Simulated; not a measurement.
# Ba2BiSbO6, r2SCAN: a self-consistent calculation at fixed positions

Program: an electronic-structure code (development build), plane waves with its own PAW datasets. The cell is strained, with displaced atoms. It was generated, and needn't be a real material.

## Input

Lengths are in Å, energies in eV and positions fractional. Keys for the starting density, mixing and convergence are left out.

```yaml
crystal:
  lattice:
    - [0.095309, 5.829405, -0.09662]
    - [2.935242, -2.935205, 4.312779]
    - [3.370793, 3.031292, -4.531647]
  atoms:
    - { symbol: Ba, position: [0.259759, 0.757075, 0.249112] }
    - { symbol: Ba, position: [0.766399, 0.225659, 0.728637] }
    - { symbol: Bi, position: [0.033023, 0.017362, 0.968387] }
    - { symbol: Sb, position: [0.511846, 0.528691, 0.512944] }
    - { symbol: O, position: [0.286729, 0.337267, 0.803139] }
    - { symbol: O, position: [0.729266, 0.667887, 0.216226] }
    - { symbol: O, position: [0.228595, 0.248428, 0.304361] }
    - { symbol: O, position: [0.3339, 0.769849, 0.686242] }
    - { symbol: O, position: [0.791725, 0.773126, 0.704624] }
    - { symbol: O, position: [0.688424, 0.2422, 0.273345] }
kpoints:
  mp_grid: { grid: [4, 4, 4], shift: [0.5, 0.5, 0.5] }
magnetization:
  spin_polarized: false
scf:
  occupations: { method: cold, width: 0.1185 }
  lower_state_search: "off"
hamiltonian:
  pseudopotentials: { kind: paw }
  xc: r2scan
basis:
  ecutwfc: 500
```

## Result

- Free energy: -34255.6339 eV per cell, -3425.5634 eV per atom (its zero depends on the PAW datasets)
- Energy extrapolated to zero smearing: -34255.6339 eV per cell
- Valence electrons: 86
- k-points at the start of the run: 32
- Spin: not polarised

Electrons near each atom are the smooth valence density's integral over a sphere (radii in Å: Ba 1.40, Bi 1.40, Sb 1.40, O 0.95). The spheres may overlap, only waves up to 11 Å⁻¹ are summed, and the values aren't ionic charges.

| Atom | Electrons |
|---|---|
| Ba 1 | 7.35 |
| Ba 2 | 7.37 |
| Bi 3 | 12.71 |
| Sb 4 | 13.93 |
| O 5 | 5.71 |
| O 6 | 5.68 |
| O 7 | 5.65 |
| O 8 | 5.87 |
| O 9 | 5.73 |
| O 10 | 5.69 |

Long-wave Fourier components of the smooth valence density, as the integral over the cell of the density times exp(-iG·r), in electrons:

| h k l | d, Å | Re | Im |
|---|---|---|---|
| 0 0 1 | 5.289 | -4.87 | 2.49 |
| 0 1 0 | 4.936 | -2.85 | 0.88 |
| 1 -1 1 | 4.915 | -5.20 | 0.82 |
| 1 0 0 | 4.778 | -5.01 | -1.06 |
| 0 1 -1 | 4.364 | 19.0 | -6.56 |
| 1 0 1 | 4.339 | 19.5 | -1.13 |
| 1 -1 0 | 4.212 | 20.9 | 1.62 |
| 1 -1 2 | 3.196 | 16.2 | 5.86 |
| 0 1 1 | 3.145 | 12.3 | -1.11 |
| 1 0 -1 | 3.072 | 15.3 | -3.17 |
| 1 -2 1 | 2.991 | 15.1 | 2.31 |
| 1 1 0 | 2.970 | 14.6 | -4.00 |
| 2 -1 1 | 2.913 | 14.7 | -2.88 |
| 1 0 2 | 2.733 | 8.10 | 1.72 |

This state isn't known to be the ground state.
